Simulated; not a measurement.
# Ba3MgNb2O9, PBE: a self-consistent calculation at fixed positions

Program: an electronic-structure code (development build), plane waves with its own PAW datasets. The cell is strained, with displaced atoms. It was generated, and needn't be a real material.

## Input

Lengths are in Å, energies in eV and positions fractional. Keys for the starting density, mixing and convergence are left out.

```yaml
crystal:
  lattice:
    - [5.800112, -0.228735, -0.14449]
    - [-3.098146, 4.969584, 0.238669]
    - [-0.177318, 0.235831, 7.023317]
  atoms:
    - { symbol: Ba, position: [0.358383, 0.671326, 0.685006] }
    - { symbol: Ba, position: [0.698513, 0.333016, 0.326867] }
    - { symbol: Ba, position: [0.009123, 0.012076, 0.975596] }
    - { symbol: Mg, position: [0.050318, 0.016178, 0.484334] }
    - { symbol: Nb, position: [0.383485, 0.707747, 0.150704] }
    - { symbol: Nb, position: [0.652014, 0.313063, 0.814266] }
    - { symbol: O, position: [0.472609, 0.012169, 0.014602] }
    - { symbol: O, position: [0.951127, 0.438206, 0.0141] }
    - { symbol: O, position: [0.483273, 0.50412, 0.985608] }
    - { symbol: O, position: [0.17537, 0.357423, 0.334237] }
    - { symbol: O, position: [0.693926, 0.843844, 0.351861] }
    - { symbol: O, position: [0.139031, 0.814107, 0.344426] }
    - { symbol: O, position: [0.33256, 0.171561, 0.644657] }
    - { symbol: O, position: [0.789924, 0.629423, 0.665297] }
    - { symbol: O, position: [0.810519, 0.157772, 0.66314] }
kpoints:
  mp_grid: { grid: [4, 4, 3], shift: [0.0, 0.0, 0.5] }
magnetization:
  spin_polarized: false
scf:
  occupations: { method: fermi_dirac }
  lower_state_search: "off"
hamiltonian:
  pseudopotentials: { kind: paw }
  xc: pbe
basis:
  ecutwfc: 420
```

## Result

- Free energy: -33999.9218 eV per cell, -2266.6615 eV per atom (its zero depends on the PAW datasets)
- Energy extrapolated to zero smearing: -33999.9215 eV per cell
- Valence electrons: 120
- k-points at the start of the run: 26
- Spin: not polarised

Electrons near each atom are the smooth valence density's integral over a sphere (radii in Å: Ba 1.40, Mg 1.40, Nb 1.40, O 0.95). The spheres may overlap, only waves up to 11 Å⁻¹ are summed, and the values aren't ionic charges.

| Atom | Electrons |
|---|---|
| Ba 1 | 7.48 |
| Ba 2 | 7.49 |
| Ba 3 | 7.45 |
| Mg 4 | 10.65 |
| Nb 5 | 11.99 |
| Nb 6 | 12.40 |
| O 7 | 5.96 |
| O 8 | 5.72 |
| O 9 | 5.73 |
| O 10 | 5.69 |
| O 11 | 5.66 |
| O 12 | 5.66 |
| O 13 | 5.81 |
| O 14 | 5.78 |
| O 15 | 5.69 |

Long-wave Fourier components of the smooth valence density, as its integral over the cell times exp(-iG·r), in electrons:

| h k l | d, Å | Re | Im |
|---|---|---|---|
| 0 0 1 | 7.005 | 0.71 | 1.15 |
| 1 -1 0 | 5.141 | -1.28 | -0.56 |
| 0 1 0 | 4.836 | 0.72 | -3.38 |
| 1 0 0 | 4.801 | -5.00 | 1.27 |
| 1 -1 -1 | 4.303 | -24.2 | 2.33 |
| 0 1 1 | 4.106 | 3.15 | -1.42 |
| 1 -1 1 | 4.003 | -0.45 | 4.84 |
| 1 0 -1 | 3.971 | -1.84 | 4.50 |
| 1 0 1 | 3.949 | -24.4 | -3.50 |
| 0 1 -1 | 3.864 | -23.7 | 1.70 |
| 0 0 2 | 3.503 | 1.03 | 0.95 |
| 1 -1 -2 | 3.002 | 2.90 | -5.01 |
| 0 1 2 | 2.929 | 15.9 | 0.30 |
| 1 -2 0 | 2.914 | 16.0 | -5.34 |

This state isn't known to be the ground state.
